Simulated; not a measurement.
# PtTa2F12, a composed functional: a self-consistent calculation at fixed positions

Program: an electronic-structure code (development build), plane waves with its own PAW datasets. The cell is a known structure type with other elements put in, at an estimated volume. It was generated, and needn't be a real material.

## Input

Lengths are in Å, energies in eV and positions fractional. Keys for the starting density, mixing and convergence are left out.

```yaml
crystal:
  lattice:
    - [4.955479, 0.0, 0.0]
    - [2.16788, 4.711139, 0.0]
    - [0.142432, 2.18633, 8.034365]
  atoms:
    - { symbol: Pt, position: [0.5, 0.5, 0.5] }
    - { symbol: Ta, position: [0.73221, 0.01298, 0.234] }
    - { symbol: Ta, position: [0.26779, 0.98702, 0.766] }
    - { symbol: F, position: [0.3479, 0.2279, 0.2258] }
    - { symbol: F, position: [0.6521, 0.7721, 0.7742] }
    - { symbol: F, position: [0.7739, 0.2253, 0.3719] }
    - { symbol: F, position: [0.2261, 0.7747, 0.6281] }
    - { symbol: F, position: [0.6906, 0.773, 0.1338] }
    - { symbol: F, position: [0.3094, 0.227, 0.8662] }
    - { symbol: F, position: [0.7935, 0.2401, 0.0606] }
    - { symbol: F, position: [0.2065, 0.7599, 0.9394] }
    - { symbol: F, position: [0.6922, 0.7728, 0.431] }
    - { symbol: F, position: [0.3078, 0.2272, 0.569] }
    - { symbol: F, position: [0.1209, 0.792, 0.2899] }
    - { symbol: F, position: [0.8791, 0.208, 0.7101] }
kpoints:
  mp_grid: { grid: [4, 4, 3], shift: [0.0, 0.0, 0.5] }
magnetization:
  spin_polarized: false
scf:
  occupations: { method: fermi_dirac }
  lower_state_search: "off"
hamiltonian:
  pseudopotentials: { kind: paw }
  xc: { exchange: pbe, correlation: lyp }
basis:
  ecutwfc: 420
```

## Result

- Free energy: -42063.2623 eV per cell, -2804.2175 eV per atom (its zero depends on the PAW datasets)
- Energy extrapolated to zero smearing: -42063.2077 eV per cell
- Valence electrons: 128
- k-points at the start of the run: 26
- Spin: not polarised

Electrons near each atom are the smooth valence density's integral over a sphere (radii in Å: Pt 1.40, Ta 1.40, F 0.96). The spheres may overlap, only waves up to 11 Å⁻¹ are summed, and the values aren't ionic charges.

| Atom | Electrons |
|---|---|
| Pt 1 | 17.10 |
| Ta 2 | 14.06 |
| Ta 3 | 14.06 |
| F 4 | 6.85 |
| F 5 | 6.85 |
| F 6 | 6.86 |
| F 7 | 6.86 |
| F 8 | 6.85 |
| F 9 | 6.85 |
| F 10 | 6.85 |
| F 11 | 6.85 |
| F 12 | 6.86 |
| F 13 | 6.86 |
| F 14 | 6.87 |
| F 15 | 6.87 |

Long-wave Fourier components of the smooth valence density, as its integral over the cell times exp(-iG·r), in electrons:

| h k l | d, Å | Re | Im |
|---|---|---|---|
| 0 0 1 | 8.034 | -15.4 | 0.00 |
| 0 1 0 | 4.546 | 15.2 | 0.00 |
| 0 1 1 | 4.494 | 13.0 | 0.00 |
| 1 0 0 | 4.480 | -17.8 | 0.00 |
| 1 1 0 | 4.215 | 12.9 | 0.00 |
| 1 0 -1 | 4.086 | -12.2 | 0.00 |
| 0 0 2 | 4.017 | -10.6 | 0.00 |
| 1 1 1 | 3.991 | 12.1 | 0.00 |
| 1 0 1 | 3.761 | 35.6 | 0.00 |
| 0 1 -1 | 3.575 | 13.2 | 0.00 |
| 1 1 -1 | 3.519 | -33.3 | 0.00 |
| 0 1 2 | 3.501 | -32.6 | 0.00 |
| 1 1 2 | 3.158 | 13.5 | 0.00 |
| 1 0 -2 | 3.147 | -13.2 | 0.00 |

This state isn't known to be the ground state.
